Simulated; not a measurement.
# Pt4Sb8, r2SCAN: a self-consistent calculation at fixed positions

Program: an electronic-structure code (development build), plane waves with its own PAW datasets. The cell is disordered. It was generated, and needn't be a real material.

## Input

Lengths are in Å, energies in eV and positions fractional. Keys for the starting density, mixing and convergence are left out.

```yaml
crystal:
  lattice:
    - [5.856611, 0.873449, -0.849761]
    - [-1.439931, 6.759126, 1.20295]
    - [1.1957, -1.148845, 6.671041]
  atoms:
    - { symbol: Pt, position: [0.845411, 0.939087, 0.62949] }
    - { symbol: Pt, position: [0.188704, 0.399473, 0.763995] }
    - { symbol: Pt, position: [0.41215, 0.144943, 0.015709] }
    - { symbol: Pt, position: [0.958611, 0.275985, 0.406483] }
    - { symbol: Sb, position: [0.334452, 0.565278, 0.395696] }
    - { symbol: Sb, position: [0.483161, 0.192533, 0.493409] }
    - { symbol: Sb, position: [0.650898, 0.558535, 0.720223] }
    - { symbol: Sb, position: [0.305778, 0.856587, 0.708266] }
    - { symbol: Sb, position: [0.135617, 0.914461, 0.287971] }
    - { symbol: Sb, position: [0.705046, 0.481957, 0.13354] }
    - { symbol: Sb, position: [0.914436, 0.137267, 0.00356] }
    - { symbol: Sb, position: [0.636711, 0.878375, 0.248927] }
kpoints:
  mp_grid: { grid: [3, 3, 3], shift: [0.0, 0.5, 0.5] }
magnetization:
  spin_polarized: false
scf:
  occupations: { method: fermi_dirac, width: 0.0174 }
  lower_state_search: "off"
hamiltonian:
  pseudopotentials: { kind: paw }
  xc: r2scan
basis:
  ecutwfc: 500
```

## Result

- Free energy: -102136.1911 eV per cell, -8511.3493 eV per atom (its zero depends on the PAW datasets)
- Energy extrapolated to zero smearing: -102136.1863 eV per cell
- Valence electrons: 192
- k-points at the start of the run: 14
- Spin: not polarised

Electrons near each atom are the smooth valence density's integral over a sphere (radii in Å: Pt 1.40, Sb 1.40). The spheres may overlap, only waves up to 11 Å⁻¹ are summed, and the values aren't ionic charges.

| Atom | Electrons |
|---|---|
| Pt 1 | 16.87 |
| Pt 2 | 16.83 |
| Pt 3 | 16.88 |
| Pt 4 | 16.90 |
| Sb 5 | 13.20 |
| Sb 6 | 13.08 |
| Sb 7 | 13.02 |
| Sb 8 | 13.02 |
| Sb 9 | 13.11 |
| Sb 10 | 13.08 |
| Sb 11 | 13.07 |
| Sb 12 | 13.17 |

Long-wave Fourier components of the smooth valence density, as its integral over the cell times exp(-iG·r), in electrons:

| h k l | d, Å | Re | Im |
|---|---|---|---|
| 0 1 0 | 6.987 | 14.1 | -20.1 |
| 0 0 1 | 6.871 | -17.7 | -1.62 |
| 1 0 0 | 5.960 | -6.86 | -0.94 |
| 0 1 -1 | 4.973 | 5.11 | -2.60 |
| 0 1 1 | 4.827 | 0.22 | -19.7 |
| 1 -1 0 | 4.736 | 12.0 | 11.4 |
| 1 0 1 | 4.515 | 5.16 | 6.38 |
| 1 0 -1 | 4.490 | -14.2 | 4.91 |
| 1 1 0 | 4.356 | 6.51 | -8.14 |
| 1 -1 1 | 3.945 | -3.92 | -8.34 |
| 1 -1 -1 | 3.856 | 5.84 | -26.0 |
| 1 1 -1 | 3.704 | -0.26 | -3.64 |
| 1 1 1 | 3.655 | -19.0 | -19.3 |
| 0 2 0 | 3.493 | 15.6 | 12.6 |

This state isn't known to be the ground state.
